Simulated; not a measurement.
# Ru2Si2Gd2, r2SCAN: a self-consistent calculation at fixed positions

Program: an electronic-structure code (development build), plane waves with its own PAW datasets. The cell matches entry 1536480 of the Crystallography Open Database, at 1.010 times its volume per atom.

## Input

Lengths are in Å, energies in eV and positions fractional. Keys for the starting density, mixing and convergence are left out.

```yaml
crystal:
  lattice:
    - [4.18643, 0.0, 0.0]
    - [0.0, 4.18643, 0.0]
    - [0.0, 0.0, 6.607196]
  atoms:
    - { symbol: Ru, position: [0.75, 0.25, 0.0] }
    - { symbol: Ru, position: [0.25, 0.75, 0.0] }
    - { symbol: Si, position: [0.25, 0.25, 0.175] }
    - { symbol: Si, position: [0.75, 0.75, 0.825] }
    - { symbol: Gd, position: [0.25, 0.25, 0.679] }
    - { symbol: Gd, position: [0.75, 0.75, 0.321] }
kpoints:
  mp_grid: { grid: [4, 4, 3], shift: [0.5, 0.5, 0.0] }
magnetization:
  spin_polarized: false
scf:
  occupations: { method: fermi_dirac }
  lower_state_search: standard
hamiltonian:
  pseudopotentials: { kind: paw }
  xc: r2scan
basis:
  ecutwfc: 500
```

## Result

- Free energy: -31740.9950 eV per cell, -5290.1658 eV per atom (its zero depends on the PAW datasets)
- Energy extrapolated to zero smearing: -31740.8577 eV per cell
- Valence electrons: 76
- k-points at the start of the run: 24 (the crystal's symmetry wasn't imposed)
- Spin: not polarised

Electrons near each atom are the smooth valence density's integral over a sphere (radii in Å: Ru 1.40, Si 1.40, Gd 1.40). The spheres may overlap, only waves up to 11 Å⁻¹ are summed, and the values aren't ionic charges.

| Atom | Electrons |
|---|---|
| Ru 1 | 15.57 |
| Ru 2 | 15.57 |
| Si 3 | 3.91 |
| Si 4 | 3.91 |
| Gd 5 | 15.91 |
| Gd 6 | 15.91 |

Long-wave Fourier components of the smooth valence density, as its integral over the cell times exp(-iG·r), in electrons:

| h k l | d, Å | Re | Im |
|---|---|---|---|
| 0 0 1 | 6.607 | 18.1 | 0.00 |
| 0 1 1 | 3.536 | 18.6 | 0.00 |
| 0 1 -1 | 3.536 | -18.6 | 0.00 |
| 1 0 1 | 3.536 | 18.6 | 0.00 |
| 1 0 -1 | 3.536 | -18.6 | 0.00 |
| 0 0 2 | 3.304 | 4.87 | 0.00 |
| 1 1 0 | 2.960 | -3.85 | 0.00 |
| 1 -1 0 | 2.960 | 3.83 | 0.00 |
| 1 1 1 | 2.701 | 25.1 | 0.00 |
| 1 1 -1 | 2.701 | 25.1 | 0.00 |
| 1 -1 1 | 2.701 | -25.1 | 0.00 |
| 1 -1 -1 | 2.701 | -25.1 | 0.00 |
| 0 1 2 | 2.593 | -15.3 | 0.00 |
| 0 1 -2 | 2.593 | 15.3 | 0.00 |

This state isn't known to be the ground state.
